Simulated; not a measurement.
# La4O4S3, PBE: a self-consistent calculation at fixed positions

Program: an electronic-structure code (development build), plane waves with its own PAW datasets. The cell is disordered. It was generated, and needn't be a real material.

## Input

Lengths are in Å, energies in eV and positions fractional. Keys for the starting density, mixing and convergence are left out.

```yaml
crystal:
  lattice:
    - [5.762702, 0.329985, 0.003835]
    - [0.264666, 7.200023, 0.19697]
    - [-1.149724, -0.75107, 5.919437]
  atoms:
    - { symbol: La, position: [0.644646, 0.733324, 0.280964] }
    - { symbol: O, position: [0.935573, 0.414198, 0.194332] }
    - { symbol: S, position: [0.150526, 0.855808, 0.771474] }
    - { symbol: S, position: [0.416239, 0.40921, 0.012592] }
    - { symbol: S, position: [0.276274, 0.622286, 0.512751] }
    - { symbol: La, position: [0.93047, 0.495707, 0.762022] }
    - { symbol: La, position: [0.267999, 0.124973, 0.473475] }
    - { symbol: La, position: [0.757565, 0.082463, 0.947939] }
    - { symbol: O, position: [0.787013, 0.121391, 0.443702] }
    - { symbol: O, position: [0.597505, 0.366175, 0.341011] }
    - { symbol: O, position: [0.170771, 0.847605, 0.121882] }
kpoints:
  mp_grid: { grid: [3, 3, 3], shift: [0.0, 0.5, 0.5] }
magnetization:
  spin_polarized: false
scf:
  occupations: { method: fermi_dirac }
  lower_state_search: "off"
hamiltonian:
  pseudopotentials: { kind: paw }
  xc: pbe
basis:
  ecutwfc: 420
```

## Result

- Free energy: -29978.5493 eV per cell, -2725.3227 eV per atom (its zero depends on the PAW datasets)
- Energy extrapolated to zero smearing: -29978.4035 eV per cell
- Valence electrons: 86
- k-points at the start of the run: 14
- Spin: not polarised

Electrons near each atom are the smooth valence density's integral over a sphere (radii in Å: La 1.40, O 0.95, S 1.32). The spheres may overlap, only waves up to 11 Å⁻¹ are summed, and the values aren't ionic charges.

| Atom | Electrons |
|---|---|
| La 1 | 8.13 |
| O 2 | 5.43 |
| S 3 | 5.28 |
| S 4 | 5.20 |
| S 5 | 5.17 |
| La 6 | 8.15 |
| La 7 | 8.08 |
| La 8 | 8.14 |
| O 9 | 5.41 |
| O 10 | 5.39 |
| O 11 | 5.45 |

Long-wave Fourier components of the smooth valence density, as its integral over the cell times exp(-iG·r), in electrons:

| h k l | d, Å | Re | Im |
|---|---|---|---|
| 0 1 0 | 7.148 | -2.24 | -3.66 |
| 0 0 1 | 5.937 | -2.89 | -9.75 |
| 1 0 0 | 5.645 | 4.33 | 4.45 |
| 0 1 -1 | 4.777 | -0.07 | 1.65 |
| 1 1 0 | 4.602 | 9.12 | -0.86 |
| 1 0 -1 | 4.537 | -1.37 | -5.29 |
| 0 1 1 | 4.382 | -1.94 | 4.95 |
| 1 -1 0 | 4.276 | -8.36 | -3.70 |
| 1 1 -1 | 4.073 | 8.94 | 6.83 |
| 1 0 1 | 3.755 | 9.27 | 10.1 |
| 1 -1 -1 | 3.627 | -3.35 | 5.07 |
| 0 2 0 | 3.574 | 3.91 | 1.57 |
| 1 -1 1 | 3.331 | -2.44 | -4.32 |
| 1 1 1 | 3.317 | -3.20 | 0.98 |

This state isn't known to be the ground state.
